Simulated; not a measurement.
# YCrF6Cs2, PBE +U: a self-consistent calculation at fixed positions

Program: an electronic-structure code (development build), plane waves with its own PAW datasets. The cell is a known structure type with other elements put in, at an estimated volume. It was generated, and needn't be a real material.

## Input

Lengths are in Å, energies in eV and positions fractional. Keys for the starting density, mixing and convergence are left out.

```yaml
crystal:
  lattice:
    - [0.0, 4.407977, 4.407977]
    - [4.407977, 0.0, 4.407977]
    - [4.407977, 4.407977, 0.0]
  atoms:
    - { symbol: "Y", position: [0.5, 0.5, 0.5] }
    - { symbol: Cr, position: [0.0, 0.0, 0.0] }
    - { symbol: F, position: [0.785, 0.215, 0.215] }
    - { symbol: F, position: [0.215, 0.785, 0.215] }
    - { symbol: F, position: [0.215, 0.785, 0.785] }
    - { symbol: F, position: [0.785, 0.215, 0.785] }
    - { symbol: F, position: [0.215, 0.215, 0.785] }
    - { symbol: F, position: [0.785, 0.785, 0.215] }
    - { symbol: Cs, position: [0.25, 0.25, 0.25] }
    - { symbol: Cs, position: [0.75, 0.75, 0.75] }
kpoints:
  mp_grid: { grid: [4, 4, 4], shift: [0.0, 0.0, 0.0] }
magnetization:
  spin_polarized: true
scf:
  occupations: { method: fermi_dirac }
hamiltonian:
  pseudopotentials: { kind: paw }
  xc: pbe
  hubbard:
    projectors: all-electron-ortho-atomic
    sites: [{ species: Cr, l: d, u_eff: 2.14 }]
    double_counting: amf
basis:
  ecutwfc: 420
```

## Result

- Free energy: -23427.2003 eV per cell, -2342.7200 eV per atom (its zero depends on the PAW datasets)
- Energy extrapolated to zero smearing: -23427.1204 eV per cell
- Valence electrons: 85
- k-points at the start of the run: 36 (the crystal's symmetry wasn't imposed)
- Spin: collinear
- Total spin moment of the cell: about 1.0 μB

Electrons near each atom are the smooth valence density's integral over a sphere (radii in Å: Y 1.40, Cr 1.40, F 0.96, Cs 1.40). The spheres may overlap, only waves up to 11 Å⁻¹ are summed, and the values aren't ionic charges. The spin moments are the program's own, from other spheres that don't overlap.

| Atom | Electrons | Spin moment, μB |
|---|---|---|
| Y 1 | 8.88 | -0.47 |
| Cr 2 | 14.69 | 1.62 |
| F 3 | 6.74 | 0.02 |
| F 4 | 6.74 | 0.02 |
| F 5 | 6.74 | 0.02 |
| F 6 | 6.74 | 0.02 |
| F 7 | 6.74 | 0.02 |
| F 8 | 6.74 | 0.02 |
| Cs 9 | 6.72 | -0.02 |
| Cs 10 | 6.72 | -0.02 |

Eigenvalues of the Hubbard occupation matrices (spin up; spin down):

- Cr 2 3d: 0.17 0.17 0.97 0.98 0.98; 0.10 0.11 0.17 0.17 0.76

Long-wave Fourier components of the smooth valence density, as its integral over the cell times exp(-iG·r), in electrons:

| h k l | d, Å | Re | Im |
|---|---|---|---|
| 0 0 1 | 5.090 | 12.3 | 0.00 |
| 0 1 0 | 5.090 | 12.3 | 0.00 |
| 1 0 0 | 5.090 | 12.3 | 0.00 |
| 1 1 1 | 5.090 | 12.3 | 0.00 |
| 0 1 1 | 4.408 | 22.1 | 0.00 |
| 1 0 1 | 4.408 | 22.1 | 0.00 |
| 1 1 0 | 4.408 | 22.1 | 0.00 |
| 1 2 1 | 3.117 | 12.5 | 0.00 |
| 2 1 1 | 3.117 | 12.4 | 0.00 |
| 0 1 -1 | 3.117 | 12.4 | 0.00 |
| 1 0 -1 | 3.117 | 12.4 | 0.00 |
| 1 1 2 | 3.117 | 12.4 | 0.00 |
| 1 -1 0 | 3.117 | 12.4 | 0.00 |
| 1 2 2 | 2.658 | 2.29 | 0.00 |

This state isn't known to be the ground state.
